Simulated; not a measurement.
# Cu2Ag2Se2, PBE: a self-consistent calculation at fixed positions

Program: an electronic-structure code (development build), plane waves with its own PAW datasets. The cell matches entry 9008069 of the Crystallography Open Database, at 1.044 times its volume per atom.

## Input

Lengths are in Å, energies in eV and positions fractional. Keys for the starting density, mixing and convergence are left out.

```yaml
crystal:
  lattice:
    - [4.164817, 0.0, 0.0]
    - [0.0, 4.129307, 0.0]
    - [0.0, 0.0, 6.401947]
  atoms:
    - { symbol: Cu, position: [0.25, 0.75, 0.105] }
    - { symbol: Cu, position: [0.75, 0.25, 0.895] }
    - { symbol: Ag, position: [0.25, 0.25, 0.449] }
    - { symbol: Ag, position: [0.75, 0.75, 0.551] }
    - { symbol: Se, position: [0.25, 0.25, 0.873] }
    - { symbol: Se, position: [0.75, 0.75, 0.127] }
kpoints:
  mp_grid: { grid: [4, 4, 3], shift: [0.0, 0.5, 0.0] }
magnetization:
  spin_polarized: false
scf:
  occupations: { method: cold, width: 0.0996 }
  lower_state_search: "off"
hamiltonian:
  pseudopotentials: { kind: paw }
  xc: pbe
basis:
  ecutwfc: 420
```

## Result

- Free energy: -39366.6741 eV per cell, -6561.1124 eV per atom (its zero depends on the PAW datasets)
- Energy extrapolated to zero smearing: -39366.6742 eV per cell
- Valence electrons: 108
- k-points at the start of the run: 12
- Spin: not polarised

Electrons near each atom are the smooth valence density's integral over a sphere (radii in Å: Cu 1.40, Ag 1.40, Se 1.40). The spheres may overlap, only waves up to 11 Å⁻¹ are summed, and the values aren't ionic charges.

| Atom | Electrons |
|---|---|
| Cu 1 | 19.27 |
| Cu 2 | 19.27 |
| Ag 3 | 17.89 |
| Ag 4 | 17.89 |
| Se 5 | 15.59 |
| Se 6 | 15.59 |

Long-wave Fourier components of the smooth valence density, as the integral over the cell of the density times exp(-iG·r), in electrons:

| h k l | d, Å | Re | Im |
|---|---|---|---|
| 0 0 1 | 6.402 | 15.7 | 0.00 |
| 1 0 1 | 3.491 | -10.6 | 0.00 |
| 1 0 -1 | 3.491 | 10.6 | 0.00 |
| 0 1 1 | 3.470 | 27.2 | 0.00 |
| 0 1 -1 | 3.470 | -27.2 | 0.00 |
| 0 0 2 | 3.201 | 28.0 | 0.00 |
| 1 1 0 | 2.932 | -17.4 | 0.00 |
| 1 -1 0 | 2.932 | 17.4 | 0.00 |
| 1 1 1 | 2.666 | 29.5 | 0.00 |
| 1 1 -1 | 2.666 | 29.5 | 0.00 |
| 1 -1 1 | 2.666 | -29.5 | 0.00 |
| 1 -1 -1 | 2.666 | -29.5 | 0.00 |
| 1 0 2 | 2.538 | 6.56 | 0.00 |
| 1 0 -2 | 2.538 | -6.56 | 0.00 |

This state isn't known to be the ground state.
